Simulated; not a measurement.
# Gd2O8Cr2, r2SCAN: a self-consistent calculation at fixed positions

Program: an electronic-structure code (development build), plane waves with its own PAW datasets. The cell is a known structure type with other elements put in, at an estimated volume. It was generated, and needn't be a real material.

## Input

Lengths are in Å, energies in eV and positions fractional. Keys for the starting density, mixing and convergence are left out.

```yaml
crystal:
  lattice:
    - [-3.554363, 3.554363, 3.134743]
    - [3.554363, -3.554363, 3.134743]
    - [3.554363, 3.554363, -3.134743]
  atoms:
    - { symbol: Gd, position: [0.0, 0.0, 0.0] }
    - { symbol: Gd, position: [0.75, 0.25, 0.5] }
    - { symbol: O, position: [0.511, 0.331, 0.18] }
    - { symbol: O, position: [0.081, 0.401, 0.32] }
    - { symbol: O, position: [0.151, 0.331, 0.82] }
    - { symbol: O, position: [0.081, 0.761, 0.68] }
    - { symbol: O, position: [0.239, 0.919, 0.32] }
    - { symbol: O, position: [0.669, 0.489, 0.82] }
    - { symbol: O, position: [0.599, 0.919, 0.68] }
    - { symbol: O, position: [0.669, 0.849, 0.18] }
    - { symbol: Cr, position: [0.5, 0.5, 0.0] }
    - { symbol: Cr, position: [0.25, 0.75, 0.5] }
kpoints:
  mp_grid: { grid: [4, 4, 4], shift: [0.0, 0.0, 0.0] }
magnetization:
  spin_polarized: false
scf:
  occupations: { method: fermi_dirac }
  lower_state_search: standard
hamiltonian:
  pseudopotentials: { kind: paw }
  xc: r2scan
basis:
  ecutwfc: 500
```

## Result

- Free energy: -30002.0931 eV per cell, -2500.1744 eV per atom (its zero depends on the PAW datasets)
- Energy extrapolated to zero smearing: -30001.9122 eV per cell
- Valence electrons: 112
- k-points at the start of the run: 36 (the crystal's symmetry wasn't imposed)
- Spin: not polarised

Electrons near each atom are the smooth valence density's integral over a sphere (radii in Å: Gd 1.40, O 0.95, Cr 1.40). The spheres may overlap, only waves up to 11 Å⁻¹ are summed, and the values aren't ionic charges.

| Atom | Electrons |
|---|---|
| Gd 1 | 15.87 |
| Gd 2 | 15.87 |
| O 3 | 5.78 |
| O 4 | 5.78 |
| O 5 | 5.78 |
| O 6 | 5.78 |
| O 7 | 5.78 |
| O 8 | 5.78 |
| O 9 | 5.78 |
| O 10 | 5.78 |
| Cr 11 | 16.65 |
| Cr 12 | 16.65 |

Long-wave Fourier components of the smooth valence density, as its integral over the cell times exp(-iG·r), in electrons:

| h k l | d, Å | Re | Im |
|---|---|---|---|
| 0 1 0 | 4.702 | 0.41 | -0.42 |
| 0 1 -1 | 4.702 | 0.41 | 0.42 |
| 1 0 0 | 4.702 | 0.42 | 0.41 |
| 1 0 -1 | 4.702 | 0.42 | -0.41 |
| 1 -1 1 | 3.554 | 51.1 | -0.02 |
| 1 -1 -1 | 3.554 | 51.1 | 0.02 |
| 0 1 1 | 2.835 | -5.92 | -5.94 |
| 0 1 -2 | 2.835 | -5.92 | 5.94 |
| 1 0 -2 | 2.835 | -5.94 | -5.92 |
| 1 -2 0 | 2.835 | -5.92 | 5.93 |
| 1 -2 1 | 2.835 | -5.92 | -5.93 |
| 2 -1 0 | 2.835 | -5.93 | 5.92 |
| 2 -1 -1 | 2.835 | -5.93 | -5.92 |
| 1 0 1 | 2.835 | -5.94 | 5.92 |

This state isn't known to be the ground state.
